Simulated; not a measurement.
# KSe2Er, a composed functional: a self-consistent calculation at fixed positions

Program: an electronic-structure code (development build), plane waves with its own PAW datasets. The cell is a known structure type with other elements put in, then strained and with its atoms displaced. It was generated, and needn't be a real material.

## Input

Lengths are in Å, energies in eV and positions fractional. Keys for the starting density, mixing and convergence are left out.

```yaml
crystal:
  lattice:
    - [3.978502, 0.012253, -0.004846]
    - [-1.978639, 3.413103, 0.005789]
    - [-0.015825, -2.272465, 7.115944]
  atoms:
    - { symbol: K, position: [0.000777, 0.001423, 0.010139] }
    - { symbol: Se, position: [0.257771, 0.487775, 0.72534] }
    - { symbol: Se, position: [0.749874, 0.529133, 0.284594] }
    - { symbol: Er, position: [0.50985, 0.00954, 0.498184] }
kpoints:
  mp_grid: { grid: [5, 6, 3], shift: [0.5, 0.5, 0.5] }
magnetization:
  spin_polarized: false
scf:
  occupations: { method: fermi_dirac }
  lower_state_search: standard
hamiltonian:
  pseudopotentials: { kind: paw }
  xc: { exchange: r2scan, correlation: pbesol }
basis:
  ecutwfc: 500
```

## Result

- Free energy: -24629.2200 eV per cell, -6157.3050 eV per atom (its zero depends on the PAW datasets)
- Energy extrapolated to zero smearing: -24629.0403 eV per cell
- Valence electrons: 63
- k-points at the start of the run: 45
- Spin: not polarised

Electrons near each atom are the smooth valence density's integral over a sphere (radii in Å: K 1.40, Se 1.40, Er 1.40). The spheres may overlap, only waves up to 11 Å⁻¹ are summed, and the values aren't ionic charges.

| Atom | Electrons |
|---|---|
| K 1 | 7.96 |
| Se 2 | 15.22 |
| Se 3 | 15.29 |
| Er 4 | 19.96 |

Long-wave Fourier components of the smooth valence density, as its integral over the cell times exp(-iG·r), in electrons:

| h k l | d, Å | Re | Im |
|---|---|---|---|
| 0 0 1 | 7.118 | -17.6 | -0.54 |
| 0 0 2 | 3.559 | -0.90 | 1.04 |
| 1 0 0 | 3.403 | -10.5 | 0.96 |
| 1 -1 0 | 3.388 | -6.25 | 0.15 |
| 0 1 -1 | 3.375 | -8.54 | 1.37 |
| 1 0 -1 | 3.282 | -2.03 | -0.97 |
| 1 -1 1 | 3.262 | -2.47 | -0.13 |
| 0 1 0 | 3.258 | -2.29 | 0.26 |
| 1 0 1 | 2.895 | 40.2 | -2.21 |
| 1 -1 -1 | 2.890 | 39.1 | 1.36 |
| 0 1 -2 | 2.877 | 39.6 | -0.40 |
| 1 0 -2 | 2.684 | -1.00 | 1.99 |
| 0 1 1 | 2.672 | -2.56 | -0.20 |
| 1 -1 2 | 2.670 | -4.49 | -0.97 |

This state isn't known to be the ground state.
